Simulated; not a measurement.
# Sn3Rh3Ho3, PBE: a self-consistent calculation at fixed positions

Program: an electronic-structure code (development build), plane waves with its own PAW datasets. The cell is strained, with displaced atoms. It was generated, and needn't be a real material.

## Input

Lengths are in Å, energies in eV and positions fractional. Keys for the starting density, mixing and convergence are left out.

```yaml
crystal:
  lattice:
    - [3.611931, 6.271894, -0.032554]
    - [-3.84009, 6.403622, 0.045764]
    - [-0.039144, 0.003812, 3.65792]
  atoms:
    - { symbol: Sn, position: [0.743484, 0.243244, 0.499189] }
    - { symbol: Sn, position: [0.246922, 0.008662, 0.490767] }
    - { symbol: Sn, position: [0.984106, 0.714661, 0.486289] }
    - { symbol: Rh, position: [0.995859, 0.013713, 0.971853] }
    - { symbol: Ho, position: [0.427124, 0.593243, 0.999188] }
    - { symbol: Ho, position: [0.597646, 0.992711, 0.97895] }
    - { symbol: Ho, position: [0.005638, 0.379073, 0.966653] }
    - { symbol: Rh, position: [0.355131, 0.340417, 0.480336] }
    - { symbol: Rh, position: [0.664049, 0.66011, 0.492881] }
kpoints:
  mp_grid: { grid: [3, 3, 5], shift: [0.0, 0.5, 0.5] }
magnetization:
  spin_polarized: false
scf:
  occupations: { method: fermi_dirac }
  lower_state_search: "off"
hamiltonian:
  pseudopotentials: { kind: paw }
  xc: pbe
basis:
  ecutwfc: 420
```

## Result

- Free energy: -71237.6940 eV per cell, -7915.2993 eV per atom (its zero depends on the PAW datasets)
- Energy extrapolated to zero smearing: -71236.7112 eV per cell
- Valence electrons: 156
- k-points at the start of the run: 23
- Spin: not polarised

Electrons near each atom are the smooth valence density's integral over a sphere (radii in Å: Sn 1.40, Rh 1.40, Ho 1.40). The spheres may overlap, only waves up to 11 Å⁻¹ are summed, and the values aren't ionic charges.

| Atom | Electrons |
|---|---|
| Sn 1 | 12.67 |
| Sn 2 | 12.56 |
| Sn 3 | 12.46 |
| Rh 4 | 16.64 |
| Ho 5 | 19.16 |
| Ho 6 | 19.12 |
| Ho 7 | 19.17 |
| Rh 8 | 16.40 |
| Rh 9 | 16.49 |

Long-wave Fourier components of the smooth valence density, as its integral over the cell times exp(-iG·r), in electrons:

| h k l | d, Å | Re | Im |
|---|---|---|---|
| 0 1 0 | 6.522 | -1.67 | -3.96 |
| 1 1 0 | 6.335 | -0.14 | -4.50 |
| 1 0 0 | 6.322 | -3.52 | 4.47 |
| 1 2 0 | 3.731 | 5.46 | 5.72 |
| 1 -1 0 | 3.724 | 12.1 | 14.7 |
| 0 0 1 | 3.657 | 4.52 | 4.00 |
| 2 1 0 | 3.619 | 1.46 | -14.0 |
| 0 2 0 | 3.261 | 14.2 | -5.01 |
| 0 1 1 | 3.217 | 10.4 | 0.94 |
| 1 0 -1 | 3.190 | 7.28 | -3.81 |
| 1 1 1 | 3.169 | 8.39 | -5.65 |
| 2 2 0 | 3.167 | 10.1 | -4.91 |
| 1 1 -1 | 3.165 | 4.10 | -4.03 |
| 0 1 -1 | 3.164 | 6.32 | -3.76 |

This state isn't known to be the ground state.
